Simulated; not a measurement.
# SmC4O4, revPBE: a self-consistent calculation at fixed positions

Program: an electronic-structure code (development build), plane waves with its own PAW datasets. The system is an isolated atom, molecule or cluster in a periodic box.

## Input

Lengths are in Å, energies in eV and positions fractional. Keys for the starting density, mixing and convergence are left out.

```yaml
crystal:
  lattice:
    - [15.246793, 0.0, 0.0]
    - [0.0, 15.246793, 0.0]
    - [0.0, 0.0, 15.246793]
  atoms:
    - { symbol: Sm, position: [0.5, 0.5, 0.5], spin: 5 }
    - { symbol: C, position: [0.604994289, 0.604994289, 0.604994289] }
    - { symbol: O, position: [0.648541336, 0.648541336, 0.648541336] }
    - { symbol: C, position: [0.604994289, 0.395005711, 0.395005711] }
    - { symbol: O, position: [0.648541336, 0.351458664, 0.351458664] }
    - { symbol: C, position: [0.395005711, 0.604994289, 0.395005711] }
    - { symbol: O, position: [0.351458664, 0.648541336, 0.351458664] }
    - { symbol: C, position: [0.395005711, 0.395005711, 0.604994289] }
    - { symbol: O, position: [0.351458664, 0.351458664, 0.648541336] }
kpoints:
  mp_grid: { grid: [1, 1, 1], shift: [0.0, 0.0, 0.0] }
magnetization:
  spin_polarized: true
scf:
  occupations: { method: fermi_dirac }
hamiltonian:
  pseudopotentials: { kind: paw }
  xc: revpbe
basis:
  ecutwfc: 420
```

## Result

- Free energy: -11529.2387 eV per cell, -1281.0265 eV per atom (its zero depends on the PAW datasets)
- Energy extrapolated to zero smearing: -11529.0450 eV per cell
- Valence electrons: 56
- k-points at the start of the run: 1
- Spin: collinear
- Total spin moment of the cell: about 8.0 μB

Electrons near each atom are the smooth valence density's integral over a sphere (radii in Å: Sm 1.40, C 1.06, O 0.95). The spheres may overlap, only waves up to 11 Å⁻¹ are summed, and the values aren't ionic charges. The spin moments are the program's own, from other spheres that don't overlap.

| Atom | Electrons | Spin moment, μB |
|---|---|---|
| Sm 1 | 13.76 | 5.90 |
| C 2 | 4.71 | 0.04 |
| O 3 | 5.97 | 0.05 |
| C 4 | 4.71 | 0.04 |
| O 5 | 5.97 | 0.05 |
| C 6 | 4.71 | 0.04 |
| O 7 | 5.97 | 0.05 |
| C 8 | 4.71 | 0.04 |
| O 9 | 5.97 | 0.05 |

Long-wave Fourier components of the smooth valence density, as its integral over the cell times exp(-iG·r), in electrons:

| h k l | d, Å | Re | Im |
|---|---|---|---|
| 0 0 1 | 15.247 | -41.8 | 0.00 |
| 0 1 0 | 15.247 | -41.8 | 0.00 |
| 1 0 0 | 15.247 | -41.8 | 0.00 |
| 0 1 1 | 10.781 | 32.7 | 0.00 |
| 0 1 -1 | 10.781 | 32.7 | 0.00 |
| 1 0 1 | 10.781 | 32.7 | 0.00 |
| 1 0 -1 | 10.781 | 32.7 | 0.00 |
| 1 1 0 | 10.781 | 32.7 | 0.00 |
| 1 -1 0 | 10.781 | 32.7 | 0.00 |
| 1 1 1 | 8.803 | -26.7 | -15.6 |
| 1 1 -1 | 8.803 | -26.7 | 15.6 |
| 1 -1 1 | 8.803 | -26.7 | 15.6 |
| 1 -1 -1 | 8.803 | -26.7 | -15.6 |
| 0 0 2 | 7.623 | 11.0 | 0.00 |

This state isn't known to be the ground state.
